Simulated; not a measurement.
# LaSi6, HSE06: a self-consistent calculation at fixed positions

Program: an electronic-structure code (development build), plane waves with its own PAW datasets. The cell is a known structure type with other elements put in, at an estimated volume. It was generated, and needn't be a real material.

## Input

Lengths are in Å, energies in eV and positions fractional. Keys for the starting density, mixing and convergence are left out.

```yaml
crystal:
  lattice:
    - [5.020915, 0.0, 0.0]
    - [0.0, 5.020915, 0.0]
    - [0.0, 0.0, 5.020915]
  atoms:
    - { symbol: La, position: [0.0, 0.0, 0.0] }
    - { symbol: Si, position: [0.19853, 0.5, 0.5] }
    - { symbol: Si, position: [0.5, 0.19853, 0.5] }
    - { symbol: Si, position: [0.80147, 0.5, 0.5] }
    - { symbol: Si, position: [0.5, 0.80147, 0.5] }
    - { symbol: Si, position: [0.5, 0.5, 0.19853] }
    - { symbol: Si, position: [0.5, 0.5, 0.80147] }
kpoints:
  mp_grid: { grid: [2, 2, 2], shift: [0, 0, 0] }
magnetization:
  spin_polarized: false
scf:
  occupations: { method: fermi_dirac }
hamiltonian:
  pseudopotentials: { kind: paw }
  xc: hse06
basis:
  ecutwfc: 420
```

## Result

The hybrid ran on the mesh above. Its free energy and density were then corrected to a 4×4×4 mesh, by adding the change that a PBE run showed between the two meshes.

- Free energy: -10061.3809 eV per cell, -1437.3401 eV per atom (its zero depends on the PAW datasets)
- Valence electrons: 35
- k-points at the start of the run: 4
- Spin: not polarised

Electrons near each atom are the smooth valence density's integral over a sphere (radii in Å: La 1.40, Si 1.40). The spheres may overlap, only waves up to 11 Å⁻¹ are summed, and the values aren't ionic charges.

| Atom | Electrons |
|---|---|
| La 1 | 8.02 |
| Si 2 | 4.69 |
| Si 3 | 4.69 |
| Si 4 | 4.69 |
| Si 5 | 4.69 |
| Si 6 | 4.69 |
| Si 7 | 4.69 |

Long-wave Fourier components of the smooth valence density, as its integral over the cell times exp(-iG·r), in electrons:

| h k l | d, Å | Re | Im |
|---|---|---|---|
| 0 0 1 | 5.021 | -1.56 | 0.00 |
| 0 1 0 | 5.021 | -1.56 | 0.00 |
| 1 0 0 | 5.021 | -1.56 | 0.00 |
| 0 1 1 | 3.550 | 6.22 | 0.00 |
| 0 1 -1 | 3.550 | 6.22 | 0.00 |
| 1 0 1 | 3.550 | 6.22 | 0.00 |
| 1 0 -1 | 3.550 | 6.22 | 0.00 |
| 1 1 0 | 3.550 | 6.22 | 0.00 |
| 1 -1 0 | 3.550 | 6.22 | 0.00 |
| 1 1 1 | 2.899 | 5.42 | 0.00 |
| 1 1 -1 | 2.899 | 5.42 | 0.00 |
| 1 -1 1 | 2.899 | 5.42 | 0.00 |
| 1 -1 -1 | 2.899 | 5.42 | 0.00 |
| 0 0 2 | 2.510 | 4.42 | 0.00 |

This state isn't known to be the ground state.
